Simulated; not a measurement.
# Tl4Zr2Sb6, a composed functional: a self-consistent calculation at fixed positions

Program: an electronic-structure code (development build), plane waves with its own PAW datasets. The cell is a known structure type with other elements put in, then strained and with its atoms displaced. It was generated, and needn't be a real material.

## Input

Lengths are in Å, energies in eV and positions fractional. Keys for the starting density, mixing and convergence are left out.

```yaml
crystal:
  lattice:
    - [8.199882, 0.00808, 0.054657]
    - [0.003843, 3.800144, 0.052065]
    - [-1.314587, 0.139522, 10.52544]
  atoms:
    - { symbol: Tl, position: [0.055694, 0.276465, 0.650257] }
    - { symbol: Tl, position: [0.936612, 0.755057, 0.345584] }
    - { symbol: Tl, position: [0.747616, 0.250675, 0.995157] }
    - { symbol: Tl, position: [0.251206, 0.777518, 0.995282] }
    - { symbol: Zr, position: [0.400587, 0.238988, 0.333033] }
    - { symbol: Zr, position: [0.594994, 0.736521, 0.656882] }
    - { symbol: Sb, position: [0.13329, 0.257815, 0.178613] }
    - { symbol: Sb, position: [0.871531, 0.739619, 0.812341] }
    - { symbol: Sb, position: [0.473183, 0.233003, 0.784796] }
    - { symbol: Sb, position: [0.558415, 0.73315, 0.195967] }
    - { symbol: Sb, position: [0.693644, 0.259082, 0.519194] }
    - { symbol: Sb, position: [0.2985, 0.773929, 0.479482] }
kpoints:
  mp_grid: { grid: [3, 5, 2], shift: [0.0, 0.0, 0.0] }
magnetization:
  spin_polarized: false
scf:
  occupations: { method: fermi_dirac }
  lower_state_search: "off"
hamiltonian:
  pseudopotentials: { kind: paw }
  xc: { exchange: { rpbe: 0.74, pbe: 0.26 }, correlation: pbe }
basis:
  ecutwfc: 420
```

## Result

- Free energy: -93141.0781 eV per cell, -7761.7565 eV per atom (its zero depends on the PAW datasets)
- Energy extrapolated to zero smearing: -93140.9610 eV per cell
- Valence electrons: 166
- k-points at the start of the run: 16
- Spin: not polarised

Electrons near each atom are the smooth valence density's integral over a sphere (radii in Å: Tl 1.40, Zr 1.40, Sb 1.40). The spheres may overlap, only waves up to 11 Å⁻¹ are summed, and the values aren't ionic charges.

| Atom | Electrons |
|---|---|
| Tl 1 | 11.25 |
| Tl 2 | 11.24 |
| Tl 3 | 11.29 |
| Tl 4 | 11.27 |
| Zr 5 | 10.43 |
| Zr 6 | 10.63 |
| Sb 7 | 13.23 |
| Sb 8 | 13.21 |
| Sb 9 | 13.28 |
| Sb 10 | 13.14 |
| Sb 11 | 13.36 |
| Sb 12 | 13.34 |

Long-wave Fourier components of the smooth valence density, as its integral over the cell times exp(-iG·r), in electrons:

| h k l | d, Å | Re | Im |
|---|---|---|---|
| 0 0 1 | 10.531 | -10.2 | 0.87 |
| 1 0 0 | 8.143 | -12.6 | 2.41 |
| 1 0 -1 | 6.842 | 23.0 | 0.82 |
| 1 0 1 | 6.105 | -11.7 | -0.24 |
| 0 0 2 | 5.266 | -7.95 | -2.75 |
| 1 0 -2 | 4.679 | 2.67 | -3.73 |
| 1 0 2 | 4.202 | -0.52 | -0.03 |
| 2 0 0 | 4.072 | 0.13 | -3.90 |
| 2 0 -1 | 3.957 | -0.45 | -4.60 |
| 0 1 0 | 3.799 | -0.04 | -0.09 |
| 2 0 1 | 3.656 | -12.0 | 1.82 |
| 0 1 1 | 3.605 | 5.00 | -0.24 |
| 0 1 -1 | 3.543 | -3.83 | 0.90 |
| 0 0 3 | 3.510 | -6.86 | -1.17 |

This state isn't known to be the ground state.
